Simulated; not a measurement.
# Mg2Sb2Ba, r2SCAN: a self-consistent calculation at fixed positions

Program: an electronic-structure code (development build), plane waves with its own PAW datasets. The cell is strained, with displaced atoms. It was generated, and needn't be a real material.

## Input

Lengths are in Å, energies in eV and positions fractional. Keys for the starting density, mixing and convergence are left out.

```yaml
crystal:
  lattice:
    - [2.423447, 4.16778, 0.009156]
    - [-2.389695, 4.148293, -0.00136]
    - [0.017856, 0.007643, 7.957363]
  atoms:
    - { symbol: Mg, position: [0.307562, 0.344445, 0.645794] }
    - { symbol: Mg, position: [0.64006, 0.683095, 0.379343] }
    - { symbol: Sb, position: [0.367444, 0.335893, 0.255962] }
    - { symbol: Sb, position: [0.643755, 0.691464, 0.742039] }
    - { symbol: Ba, position: [0.981935, 0.998214, 0.012164] }
kpoints:
  mp_grid: { grid: [4, 4, 3], shift: [0.5, 0.5, 0.5] }
magnetization:
  spin_polarized: false
scf:
  occupations: { method: fermi_dirac, width: 0.0381 }
  lower_state_search: "off"
hamiltonian:
  pseudopotentials: { kind: paw }
  xc: r2scan
basis:
  ecutwfc: 500
```

## Result

- Free energy: -22820.0742 eV per cell, -4564.0148 eV per atom (its zero depends on the PAW datasets)
- Energy extrapolated to zero smearing: -22820.0742 eV per cell
- Valence electrons: 60
- k-points at the start of the run: 24
- Spin: not polarised

Electrons near each atom are the smooth valence density's integral over a sphere (radii in Å: Mg 1.40, Sb 1.40, Ba 1.40). The spheres may overlap, only waves up to 11 Å⁻¹ are summed, and the values aren't ionic charges.

| Atom | Electrons |
|---|---|
| Mg 1 | 8.81 |
| Mg 2 | 8.83 |
| Sb 3 | 13.29 |
| Sb 4 | 13.28 |
| Ba 5 | 7.37 |

Long-wave Fourier components of the smooth valence density, as its integral over the cell times exp(-iG·r), in electrons:

| h k l | d, Å | Re | Im |
|---|---|---|---|
| 0 0 1 | 7.957 | -5.35 | 0.33 |
| 1 0 0 | 4.180 | -17.1 | -0.17 |
| 1 1 0 | 4.158 | -11.8 | 1.15 |
| 0 1 0 | 4.151 | -12.1 | 1.58 |
| 0 0 2 | 3.979 | -18.4 | -0.81 |
| 1 0 1 | 3.708 | 4.27 | 1.88 |
| 1 0 -1 | 3.693 | 16.6 | -0.95 |
| 1 1 1 | 3.688 | 19.5 | -2.01 |
| 0 1 -1 | 3.685 | 18.8 | -1.33 |
| 1 1 -1 | 3.682 | 0.81 | 5.67 |
| 0 1 1 | 3.676 | 1.05 | -1.30 |
| 1 0 2 | 2.889 | 4.19 | -0.48 |
| 1 1 2 | 2.877 | 21.2 | -1.68 |
| 0 1 -2 | 2.877 | 22.0 | 0.81 |

This state isn't known to be the ground state.
